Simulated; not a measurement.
# CsZn4Hg3, PBE: a self-consistent calculation at fixed positions

Program: an electronic-structure code (development build), plane waves with its own PAW datasets. The cell is a known structure type with other elements put in, at an estimated volume. It was generated, and needn't be a real material.

## Input

Lengths are in Å, energies in eV and positions fractional. Keys for the starting density, mixing and convergence are left out.

```yaml
crystal:
  lattice:
    - [4.267651, 0.0, 0.0]
    - [0.0, 4.267651, 0.0]
    - [0.0, 0.0, 10.795505]
  atoms:
    - { symbol: Cs, position: [0.0, 0.0, 0.5] }
    - { symbol: Zn, position: [0.0, 0.5, 0.15487] }
    - { symbol: Zn, position: [0.5, 0.0, 0.15487] }
    - { symbol: Zn, position: [0.0, 0.5, 0.84513] }
    - { symbol: Zn, position: [0.5, 0.0, 0.84513] }
    - { symbol: Hg, position: [0.5, 0.5, 0.28373] }
    - { symbol: Hg, position: [0.5, 0.5, 0.71627] }
    - { symbol: Hg, position: [0.0, 0.0, 0.0] }
kpoints:
  mp_grid: { grid: [4, 4, 2], shift: [0.5, 0.5, 0.5] }
magnetization:
  spin_polarized: false
scf:
  occupations: { method: methfessel_paxton, width: 0.0146 }
  lower_state_search: "off"
hamiltonian:
  pseudopotentials: { kind: paw }
  xc: pbe
basis:
  ecutwfc: 420
```

## Result

- Free energy: -60385.8690 eV per cell, -7548.2336 eV per atom (its zero depends on the PAW datasets)
- Energy extrapolated to zero smearing: -60385.8687 eV per cell
- Valence electrons: 117
- k-points at the start of the run: 3
- Spin: not polarised

Electrons near each atom are the smooth valence density's integral over a sphere (radii in Å: Cs 1.40, Zn 1.40, Hg 1.40). The spheres may overlap, only waves up to 11 Å⁻¹ are summed, and the values aren't ionic charges.

| Atom | Electrons |
|---|---|
| Cs 1 | 6.70 |
| Zn 2 | 11.29 |
| Zn 3 | 11.29 |
| Zn 4 | 11.29 |
| Zn 5 | 11.29 |
| Hg 6 | 18.78 |
| Hg 7 | 18.78 |
| Hg 8 | 18.77 |

Long-wave Fourier components of the smooth valence density, as its integral over the cell times exp(-iG·r), in electrons:

| h k l | d, Å | Re | Im |
|---|---|---|---|
| 0 0 1 | 10.796 | 29.1 | 0.00 |
| 0 0 2 | 5.398 | -23.4 | 0.00 |
| 0 1 0 | 4.268 | -10.6 | 0.00 |
| 1 0 0 | 4.268 | -10.6 | 0.00 |
| 0 1 1 | 3.969 | 16.8 | 0.00 |
| 0 1 -1 | 3.969 | 16.8 | 0.00 |
| 1 0 1 | 3.969 | 16.8 | 0.00 |
| 1 0 -1 | 3.969 | 16.8 | 0.00 |
| 0 0 3 | 3.599 | -8.69 | 0.00 |
| 0 1 2 | 3.348 | 41.9 | 0.00 |
| 0 1 -2 | 3.348 | 41.9 | 0.00 |
| 1 0 2 | 3.348 | 41.9 | 0.00 |
| 1 0 -2 | 3.348 | 41.9 | 0.00 |
| 1 1 0 | 3.018 | 6.90 | 0.00 |

This state isn't known to be the ground state.
